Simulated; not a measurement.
# Dy2Ag4, PBE: a self-consistent calculation at fixed positions

Program: an electronic-structure code (development build), plane waves with its own PAW datasets. The cell matches entry 1509788 of the Crystallography Open Database, at 1.042 times its volume per atom.

## Input

Lengths are in Å, energies in eV and positions fractional. Keys for the starting density, mixing and convergence are left out.

```yaml
crystal:
  lattice:
    - [0.0, 3.73405857, 0.0]
    - [1.86702928, -1.86702928, 4.65768804]
    - [-3.73405857, 0.0, 9.31537609]
  atoms:
    - { symbol: Dy, position: [0.0, 0.0, 0.0], spin: 5.0 }
    - { symbol: Dy, position: [0.5, 0.0, 0.5], spin: -5.0 }
    - { symbol: Ag, position: [0.1635, 0.327, 0.1635], spin: 0.0 }
    - { symbol: Ag, position: [0.6635, 0.327, 0.6635], spin: 0.0 }
    - { symbol: Ag, position: [0.3365, 0.673, 0.3365], spin: 0.0 }
    - { symbol: Ag, position: [0.8365, 0.673, 0.8365], spin: 0.0 }
kpoints:
  mp_grid: { grid: [6, 5, 3], shift: [0.5, 0.0, 0.5] }
magnetization:
  spin_polarized: true
scf:
  occupations: { method: fermi_dirac }
hamiltonian:
  pseudopotentials: { kind: paw }
  xc: pbe
basis:
  ecutwfc: 420
```

## Result

- Free energy: -51574.8962 eV per cell, -8595.8160 eV per atom (its zero depends on the PAW datasets)
- Energy extrapolated to zero smearing: -51574.7126 eV per cell
- Valence electrons: 116
- k-points at the start of the run: 45
- Spin: collinear
- Total spin moment of the cell: about 0.0 μB

Electrons near each atom are the smooth valence density's integral over a sphere (radii in Å: Dy 1.40, Ag 1.40). The spheres may overlap, only waves up to 11 Å⁻¹ are summed, and the values aren't ionic charges. The spin moments are the program's own, from other spheres that don't overlap.

| Atom | Electrons | Spin moment, μB |
|---|---|---|
| Dy 1 | 17.82 | 4.64 |
| Dy 2 | 17.82 | -4.64 |
| Ag 3 | 18.10 | 0.00 |
| Ag 4 | 18.10 | 0.00 |
| Ag 5 | 18.10 | 0.00 |
| Ag 6 | 18.10 | 0.00 |

Long-wave Fourier components of the smooth valence density, as its integral over the cell times exp(-iG·r), in electrons:

| h k l | d, Å | Re | Im |
|---|---|---|---|
| 0 1 2 | 4.658 | -4.07 | 0.00 |
| 1 0 1 | 3.466 | 1.74 | 0.00 |
| 1 -1 -1 | 3.466 | 1.74 | 0.00 |
| 0 0 2 | 3.466 | 1.73 | 0.00 |
| 0 1 0 | 3.466 | 1.74 | 0.00 |
| 1 0 -1 | 2.640 | 68.3 | 0.00 |
| 1 -1 1 | 2.640 | 68.3 | 0.00 |
| 0 1 4 | 2.388 | 61.8 | 0.00 |
| 1 1 3 | 2.388 | 61.7 | 0.00 |
| 1 -2 -3 | 2.388 | 61.8 | 0.00 |
| 0 2 2 | 2.388 | 61.7 | 0.00 |
| 0 2 4 | 2.329 | 6.02 | 0.00 |
| 1 0 3 | 2.297 | -2.09 | 0.00 |
| 1 -1 -3 | 2.297 | -2.09 | 0.00 |

This state isn't known to be the ground state. An open f shell has many self-consistent states, and a run often ends in a higher one.
